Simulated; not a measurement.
# Sr4Au4In2, a composed functional: a self-consistent calculation at fixed positions

Program: an electronic-structure code (development build), plane waves with its own PAW datasets. The cell is a known structure type with other elements put in, then strained and with its atoms displaced. It was generated, and needn't be a real material.

## Input

Lengths are in Å, energies in eV and positions fractional. Keys for the starting density, mixing and convergence are left out.

```yaml
crystal:
  lattice:
    - [-0.050313, 6.080625, -0.027515]
    - [5.451162, -3.084026, -0.028755]
    - [2.098163, 0.020419, -8.17905]
  atoms:
    - { symbol: Sr, position: [0.480561, 0.708167, 0.644333] }
    - { symbol: Sr, position: [0.783743, 0.310545, 0.84948] }
    - { symbol: Sr, position: [0.508892, 0.306343, 0.352204] }
    - { symbol: Sr, position: [0.210253, 0.706485, 0.146565] }
    - { symbol: Au, position: [0.258829, 0.271378, 0.002101] }
    - { symbol: Au, position: [0.983432, 0.725234, 0.500499] }
    - { symbol: Au, position: [0.744208, 0.741055, 0.996046] }
    - { symbol: Au, position: [0.010999, 0.265408, 0.501522] }
    - { symbol: In, position: [0.133464, 0.002258, 0.748811] }
    - { symbol: In, position: [0.865402, 0.008202, 0.248361] }
kpoints:
  mp_grid: { grid: [4, 4, 3], shift: [0.0, 0.5, 0.0] }
magnetization:
  spin_polarized: false
scf:
  occupations: { method: fermi_dirac }
  lower_state_search: "off"
hamiltonian:
  pseudopotentials: { kind: paw }
  xc:
    exchange: { pbe: { weight: 1.0, kappa: 1.247, mu: 0.2371 } }
    correlation: pbesol
basis:
  ecutwfc: 420
```

## Result

- Free energy: -78350.8869 eV per cell, -7835.0887 eV per atom (its zero depends on the PAW datasets)
- Energy extrapolated to zero smearing: -78350.7813 eV per cell
- Valence electrons: 142
- k-points at the start of the run: 24
- Spin: not polarised

Electrons near each atom are the smooth valence density's integral over a sphere (radii in Å: Sr 1.40, Au 1.40, In 1.40). The spheres may overlap, only waves up to 11 Å⁻¹ are summed, and the values aren't ionic charges.

| Atom | Electrons |
|---|---|
| Sr 1 | 8.04 |
| Sr 2 | 8.04 |
| Sr 3 | 8.05 |
| Sr 4 | 8.04 |
| Au 5 | 17.90 |
| Au 6 | 17.89 |
| Au 7 | 17.90 |
| Au 8 | 17.91 |
| In 9 | 11.58 |
| In 10 | 11.56 |

Long-wave Fourier components of the smooth valence density, as its integral over the cell times exp(-iG·r), in electrons:

| h k l | d, Å | Re | Im |
|---|---|---|---|
| 0 0 1 | 8.162 | -0.20 | 0.45 |
| 1 -1 0 | 5.302 | 33.5 | 0.65 |
| 0 1 0 | 5.245 | 4.93 | -0.24 |
| 1 0 0 | 5.219 | 33.5 | 0.21 |
| 0 1 1 | 5.038 | 0.09 | 0.17 |
| 1 -1 -1 | 4.715 | 16.5 | 0.35 |
| 1 0 1 | 4.695 | -17.3 | -0.01 |
| 1 -1 1 | 4.218 | 27.3 | 0.09 |
| 1 0 -1 | 4.149 | -26.1 | -0.39 |
| 0 0 2 | 4.081 | 32.2 | -0.53 |
| 0 1 -1 | 3.974 | 1.59 | 0.33 |
| 0 1 2 | 3.715 | -2.32 | -0.29 |
| 1 0 2 | 3.450 | 3.83 | -0.49 |
| 1 -1 -2 | 3.442 | 5.25 | -0.25 |

This state isn't known to be the ground state.
